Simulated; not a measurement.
# Br4Mg8, a composed functional: a self-consistent calculation at fixed positions

Program: an electronic-structure code (development build), plane waves with its own PAW datasets. The cell is a known structure type with other elements put in, at an estimated volume. It was generated, and needn't be a real material.

## Input

Lengths are in Å, energies in eV and positions fractional. Keys for the starting density, mixing and convergence are left out.

```yaml
crystal:
  lattice:
    - [3.207227, 5.555077, 0.0]
    - [-3.207227, 5.555077, 0.0]
    - [0.0, 0.0, 10.373374]
  atoms:
    - { symbol: Br, position: [0.3333, 0.3334, 0.063] }
    - { symbol: Br, position: [0.6666, 0.6667, 0.563] }
    - { symbol: Br, position: [0.3333, 0.3334, 0.437] }
    - { symbol: Br, position: [0.6667, 0.6667, 0.937] }
    - { symbol: Mg, position: [0.0, 0.0, 0.0] }
    - { symbol: Mg, position: [0.0, 0.0, 0.5] }
    - { symbol: Mg, position: [0.833, 0.833, 0.25] }
    - { symbol: Mg, position: [0.167, 0.666, 0.75] }
    - { symbol: Mg, position: [0.334, 0.833, 0.25] }
    - { symbol: Mg, position: [0.167, 0.167, 0.75] }
    - { symbol: Mg, position: [0.833, 0.334, 0.25] }
    - { symbol: Mg, position: [0.666, 0.167, 0.75] }
kpoints:
  mp_grid: { grid: [3, 3, 2], shift: [0.0, 0.0, 0.5] }
magnetization:
  spin_polarized: false
scf:
  occupations: { method: gaussian, width: 0.0138 }
  lower_state_search: "off"
hamiltonian:
  pseudopotentials: { kind: paw }
  xc:
    exchange: { pbe: { weight: 1.0, kappa: 0.909, mu: 0.2067 } }
    correlation: { pbe: { weight: 1.0, beta: 0.0554 } }
basis:
  ecutwfc: 420
```

## Result

- Free energy: -26514.2334 eV per cell, -2209.5195 eV per atom (its zero depends on the PAW datasets)
- Energy extrapolated to zero smearing: -26514.2294 eV per cell
- Valence electrons: 108
- k-points at the start of the run: 6
- Spin: not polarised

Electrons near each atom are the smooth valence density's integral over a sphere (radii in Å: Br 1.40, Mg 1.40). The spheres may overlap, only waves up to 11 Å⁻¹ are summed, and the values aren't ionic charges.

| Atom | Electrons |
|---|---|
| Br 1 | 5.98 |
| Br 2 | 5.98 |
| Br 3 | 5.98 |
| Br 4 | 5.98 |
| Mg 5 | 8.75 |
| Mg 6 | 8.75 |
| Mg 7 | 8.69 |
| Mg 8 | 8.69 |
| Mg 9 | 8.69 |
| Mg 10 | 8.69 |
| Mg 11 | 8.69 |
| Mg 12 | 8.69 |

Long-wave Fourier components of the smooth valence density, as its integral over the cell times exp(-iG·r), in electrons:

| h k l | d, Å | Re | Im |
|---|---|---|---|
| 0 1 0 | 5.555 | 14.9 | 0.00 |
| 1 1 0 | 5.555 | 14.9 | 0.00 |
| 1 0 0 | 5.555 | 14.9 | 0.00 |
| 0 0 2 | 5.187 | -19.1 | 0.00 |
| 0 1 1 | 4.897 | 7.78 | 0.00 |
| 0 1 -1 | 4.897 | -7.78 | 0.00 |
| 1 1 1 | 4.897 | -7.78 | 0.00 |
| 1 1 -1 | 4.897 | 7.77 | 0.00 |
| 1 0 1 | 4.897 | 7.78 | 0.00 |
| 1 0 -1 | 4.897 | -7.77 | 0.00 |
| 0 1 2 | 3.791 | 2.00 | 0.00 |
| 0 1 -2 | 3.791 | 2.00 | 0.00 |
| 1 1 2 | 3.791 | 2.00 | 0.00 |
| 1 1 -2 | 3.791 | 2.00 | 0.00 |

This state isn't known to be the ground state.
